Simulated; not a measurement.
# Fe2Si2Tm, PBE +U: a self-consistent calculation at fixed positions

Program: an electronic-structure code (development build), plane waves with its own PAW datasets. The cell is a known structure type with other elements put in, at an estimated volume. It was generated, and needn't be a real material.

## Input

Lengths are in Å, energies in eV and positions fractional. Keys for the starting density, mixing and convergence are left out.

```yaml
crystal:
  lattice:
    - [0.0, 4.08759055, 0.0]
    - [4.08759055, 0.0, 0.0]
    - [2.04379578, 2.04379578, -4.75007447]
  atoms:
    - { symbol: Fe, position: [0.75, 0.25, 0.5], spin: 4.0 }
    - { symbol: Fe, position: [0.25, 0.75, 0.5], spin: -4.0 }
    - { symbol: Si, position: [0.375, 0.375, 0.25] }
    - { symbol: Si, position: [0.625, 0.625, 0.75] }
    - { symbol: Tm, position: [0.0, 0.0, 0.0], spin: 2.0 }
kpoints:
  mp_grid: { grid: [5, 5, 4], shift: [0.5, 0.5, 0.0] }
magnetization:
  spin_polarized: true
scf:
  occupations: { method: fermi_dirac }
hamiltonian:
  pseudopotentials: { kind: paw }
  xc: pbe
  hubbard:
    projectors: all-electron-ortho-atomic
    sites:
      - { species: Fe, l: d, u_eff: 1.84 }
      - { species: Tm, l: f, u_eff: 5.14 }
basis:
  ecutwfc: 420
```

## Result

- Free energy: -23142.8614 eV per cell, -4628.5723 eV per atom (its zero depends on the PAW datasets)
- Energy extrapolated to zero smearing: -23142.7980 eV per cell
- Valence electrons: 63
- k-points at the start of the run: 51 (the crystal's symmetry wasn't imposed)
- Spin: collinear
- Total spin moment of the cell: about 1.1 μB

Electrons near each atom are the smooth valence density's integral over a sphere (radii in Å: Fe 1.40, Si 1.40, Tm 1.40). The spheres may overlap, only waves up to 11 Å⁻¹ are summed, and the values aren't ionic charges. The spin moments are the program's own, from other spheres that don't overlap.

| Atom | Electrons | Spin moment, μB |
|---|---|---|
| Fe 1 | 15.87 | 2.19 |
| Fe 2 | 15.87 | -2.20 |
| Si 3 | 3.78 | 0.01 |
| Si 4 | 3.78 | -0.01 |
| Tm 5 | 20.95 | 1.14 |

Long-wave Fourier components of the smooth valence density, as its integral over the cell times exp(-iG·r), in electrons:

| h k l | d, Å | Re | Im |
|---|---|---|---|
| 0 0 1 | 4.750 | -8.38 | 0.00 |
| 0 1 1 | 3.755 | 15.2 | 0.00 |
| 1 0 1 | 3.755 | 15.1 | 0.00 |
| 0 1 0 | 3.755 | 15.2 | 0.00 |
| 1 0 0 | 3.755 | 15.1 | 0.00 |
| 1 -1 0 | 2.890 | -4.92 | 0.00 |
| 1 1 1 | 2.890 | -4.92 | 0.01 |
| 0 1 2 | 2.503 | 14.9 | -0.01 |
| 1 0 2 | 2.503 | 14.9 | 0.00 |
| 0 1 -1 | 2.503 | 14.9 | 0.00 |
| 1 0 -1 | 2.503 | 14.9 | 0.00 |
| 1 1 2 | 2.469 | 34.0 | 0.00 |
| 1 -1 1 | 2.469 | 34.0 | 0.00 |
| 1 -1 -1 | 2.469 | 34.0 | 0.00 |

A later search on this cell and these settings reached a lower state, so the state above isn't the ground state. An open f shell has many self-consistent states, and a run often ends in a higher one.
